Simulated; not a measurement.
# SeTm, PBE: a self-consistent calculation at fixed positions

Program: an electronic-structure code (development build), plane waves with its own PAW datasets. The cell matches entry 1538049 of the Crystallography Open Database, at 1.031 times its volume per atom.

## Input

Lengths are in Å, energies in eV and positions fractional. Keys for the starting density, mixing and convergence are left out.

```yaml
crystal:
  lattice:
    - [0.0, 2.88188, 2.88188]
    - [2.88188, 0.0, 2.88188]
    - [2.88188, 2.88188, 0.0]
  atoms:
    - { symbol: Se, position: [0.0, 0.0, 0.0] }
    - { symbol: Tm, position: [0.5, 0.5, 0.5] }
kpoints:
  mp_grid: { grid: [5, 5, 5], shift: [0.0, 0.0, 0.0] }
magnetization:
  spin_polarized: false
scf:
  occupations: { method: fermi_dirac }
  lower_state_search: "off"
hamiltonian:
  pseudopotentials: { kind: paw }
  xc: pbe
basis:
  ecutwfc: 420
```

## Result

- Free energy: -18384.4369 eV per cell, -9192.2184 eV per atom (its zero depends on the PAW datasets)
- Energy extrapolated to zero smearing: -18384.2588 eV per cell
- Valence electrons: 39
- k-points at the start of the run: 10
- Spin: not polarised

Electrons near each atom are the smooth valence density's integral over a sphere (radii in Å: Se 1.40, Tm 1.40). The spheres may overlap, only waves up to 11 Å⁻¹ are summed, and the values aren't ionic charges.

| Atom | Electrons |
|---|---|
| Se 1 | 15.14 |
| Tm 2 | 20.87 |

Long-wave Fourier components of the smooth valence density, as its integral over the cell times exp(-iG·r), in electrons:

| h k l | d, Å | Re | Im |
|---|---|---|---|
| 0 0 1 | 3.328 | -5.05 | 0.00 |
| 0 1 0 | 3.328 | -5.05 | 0.00 |
| 1 0 0 | 3.328 | -5.05 | 0.00 |
| 1 1 1 | 3.328 | -5.05 | 0.00 |
| 0 1 1 | 2.882 | 26.1 | 0.00 |
| 1 0 1 | 2.882 | 26.1 | 0.00 |
| 1 1 0 | 2.882 | 26.1 | 0.00 |
| 0 1 -1 | 2.038 | 19.8 | 0.00 |
| 1 0 -1 | 2.038 | 19.8 | 0.00 |
| 1 1 2 | 2.038 | 19.8 | 0.00 |
| 1 2 1 | 2.038 | 19.8 | 0.00 |
| 1 -1 0 | 2.038 | 19.8 | 0.00 |
| 2 1 1 | 2.038 | 19.8 | 0.00 |
| 0 1 2 | 1.738 | -3.39 | 0.00 |

This state isn't known to be the ground state.
